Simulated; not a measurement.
# RuSr2H6, LDA: a self-consistent calculation at fixed positions

Program: an electronic-structure code (development build), plane waves with its own PAW datasets. The cell is strained, with displaced atoms. It was generated, and needn't be a real material.

## Input

Lengths are in Å, energies in eV and positions fractional. Keys for the starting density, mixing and convergence are left out.

```yaml
crystal:
  lattice:
    - [0.005763, 3.849225, 3.828338]
    - [3.792859, 0.027398, 3.806703]
    - [3.856914, 3.891645, -0.036656]
  atoms:
    - { symbol: Ru, position: [0.006836, 0.982008, 0.02161] }
    - { symbol: Sr, position: [0.259503, 0.31609, 0.217592] }
    - { symbol: Sr, position: [0.780144, 0.769894, 0.725109] }
    - { symbol: H, position: [0.774586, 0.220174, 0.231745] }
    - { symbol: H, position: [0.239767, 0.761043, 0.199523] }
    - { symbol: H, position: [0.246826, 0.763515, 0.789156] }
    - { symbol: H, position: [0.772994, 0.23026, 0.786851] }
    - { symbol: H, position: [0.216816, 0.239, 0.763968] }
    - { symbol: H, position: [0.788234, 0.753746, 0.213544] }
kpoints:
  mp_grid: { grid: [4, 4, 4], shift: [0.0, 0.5, 0.5] }
magnetization:
  spin_polarized: false
scf:
  occupations: { method: fermi_dirac, width: 0.1158 }
  lower_state_search: "off"
hamiltonian:
  pseudopotentials: { kind: paw }
  xc: lda
basis:
  ecutwfc: 420
```

## Result

- Free energy: -12745.8570 eV per cell, -1416.2063 eV per atom (its zero depends on the PAW datasets)
- Energy extrapolated to zero smearing: -12745.8569 eV per cell
- Valence electrons: 42
- k-points at the start of the run: 32
- Spin: not polarised

Electrons near each atom are the smooth valence density's integral over a sphere (radii in Å: Ru 1.40, Sr 1.40, H 0.66). The spheres may overlap, only waves up to 11 Å⁻¹ are summed, and the values aren't ionic charges.

| Atom | Electrons |
|---|---|
| Ru 1 | 15.67 |
| Sr 2 | 8.09 |
| Sr 3 | 8.03 |
| H 4 | 0.67 |
| H 5 | 0.73 |
| H 6 | 0.67 |
| H 7 | 0.64 |
| H 8 | 0.64 |
| H 9 | 0.66 |

Long-wave Fourier components of the smooth valence density, as its integral over the cell times exp(-iG·r), in electrons:

| h k l | d, Å | Re | Im |
|---|---|---|---|
| 0 0 1 | 4.487 | 14.0 | -1.70 |
| 1 1 1 | 4.430 | 14.4 | -0.97 |
| 1 0 0 | 4.422 | 14.2 | -0.67 |
| 0 1 0 | 4.388 | 11.2 | 1.98 |
| 1 0 1 | 3.856 | 1.38 | -2.94 |
| 1 1 0 | 3.836 | 2.40 | 5.37 |
| 0 1 1 | 3.821 | 1.61 | 1.06 |
| 1 1 2 | 2.739 | 15.8 | -1.78 |
| 1 0 -1 | 2.728 | 15.4 | -1.65 |
| 0 1 -1 | 2.724 | 14.5 | -1.10 |
| 2 1 1 | 2.714 | 15.2 | -3.92 |
| 1 -1 0 | 2.690 | 15.0 | -0.07 |
| 1 2 1 | 2.687 | 14.4 | -3.25 |
| 1 0 2 | 2.340 | 5.77 | -2.46 |

This state isn't known to be the ground state.
